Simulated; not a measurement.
# YO6Ba2Nb, r2SCAN: a self-consistent calculation at fixed positions

Program: an electronic-structure code (development build), plane waves with its own PAW datasets. The cell is strained, with displaced atoms. It was generated, and needn't be a real material.

## Input

Lengths are in Å, energies in eV and positions fractional. Keys for the starting density, mixing and convergence are left out.

```yaml
crystal:
  lattice:
    - [-0.010807, 4.054598, 4.122765]
    - [4.145574, -0.031178, 4.143137]
    - [4.149993, 4.079389, -0.035597]
  atoms:
    - { symbol: "Y", position: [0.004531, 0.00339, 0.990093] }
    - { symbol: O, position: [0.737261, 0.270719, 0.258505] }
    - { symbol: O, position: [0.287172, 0.722546, 0.267917] }
    - { symbol: O, position: [0.269169, 0.749599, 0.740743] }
    - { symbol: O, position: [0.740217, 0.258599, 0.736444] }
    - { symbol: O, position: [0.283379, 0.26626, 0.72923] }
    - { symbol: O, position: [0.752308, 0.714637, 0.265194] }
    - { symbol: Ba, position: [0.243384, 0.260429, 0.261902] }
    - { symbol: Ba, position: [0.764244, 0.739684, 0.75261] }
    - { symbol: Nb, position: [0.508297, 0.498727, 0.481333] }
kpoints:
  mp_grid: { grid: [4, 4, 4], shift: [0.5, 0.0, 0.0] }
magnetization:
  spin_polarized: false
scf:
  occupations: { method: fermi_dirac, width: 0.1125 }
  lower_state_search: "off"
hamiltonian:
  pseudopotentials: { kind: paw }
  xc: r2scan
basis:
  ecutwfc: 500
```

## Result

- Free energy: -23780.9731 eV per cell, -2378.0973 eV per atom (its zero depends on the PAW datasets)
- Energy extrapolated to zero smearing: -23780.9731 eV per cell
- Valence electrons: 80
- k-points at the start of the run: 32
- Spin: not polarised

Electrons near each atom are the smooth valence density's integral over a sphere (radii in Å: Y 1.40, O 0.95, Ba 1.40, Nb 1.40). The spheres may overlap, only waves up to 11 Å⁻¹ are summed, and the values aren't ionic charges.

| Atom | Electrons |
|---|---|
| Y 1 | 9.32 |
| O 2 | 5.84 |
| O 3 | 5.90 |
| O 4 | 5.77 |
| O 5 | 5.81 |
| O 6 | 5.82 |
| O 7 | 5.82 |
| Ba 8 | 7.39 |
| Ba 9 | 7.38 |
| Nb 10 | 12.82 |

Long-wave Fourier components of the smooth valence density, as the integral over the cell of the density times exp(-iG·r), in electrons:

| h k l | d, Å | Re | Im |
|---|---|---|---|
| 0 0 1 | 4.792 | -4.96 | -0.51 |
| 0 1 0 | 4.785 | -6.27 | -0.39 |
| 1 0 0 | 4.753 | -4.66 | 0.54 |
| 1 1 1 | 4.737 | -4.62 | -0.36 |
| 0 1 1 | 4.153 | 15.6 | 3.87 |
| 1 1 0 | 4.150 | 15.9 | -1.12 |
| 1 0 1 | 4.082 | 15.9 | 1.38 |
| 1 0 -1 | 2.941 | 9.41 | -0.74 |
| 0 1 -1 | 2.930 | 9.64 | -2.48 |
| 1 2 1 | 2.930 | 9.63 | 1.30 |
| 1 -1 0 | 2.914 | 9.33 | -1.25 |
| 1 1 2 | 2.909 | 9.12 | 1.92 |
| 2 1 1 | 2.891 | 9.56 | 0.92 |
| 1 1 -1 | 2.511 | 0.77 | 0.28 |

This state isn't known to be the ground state.
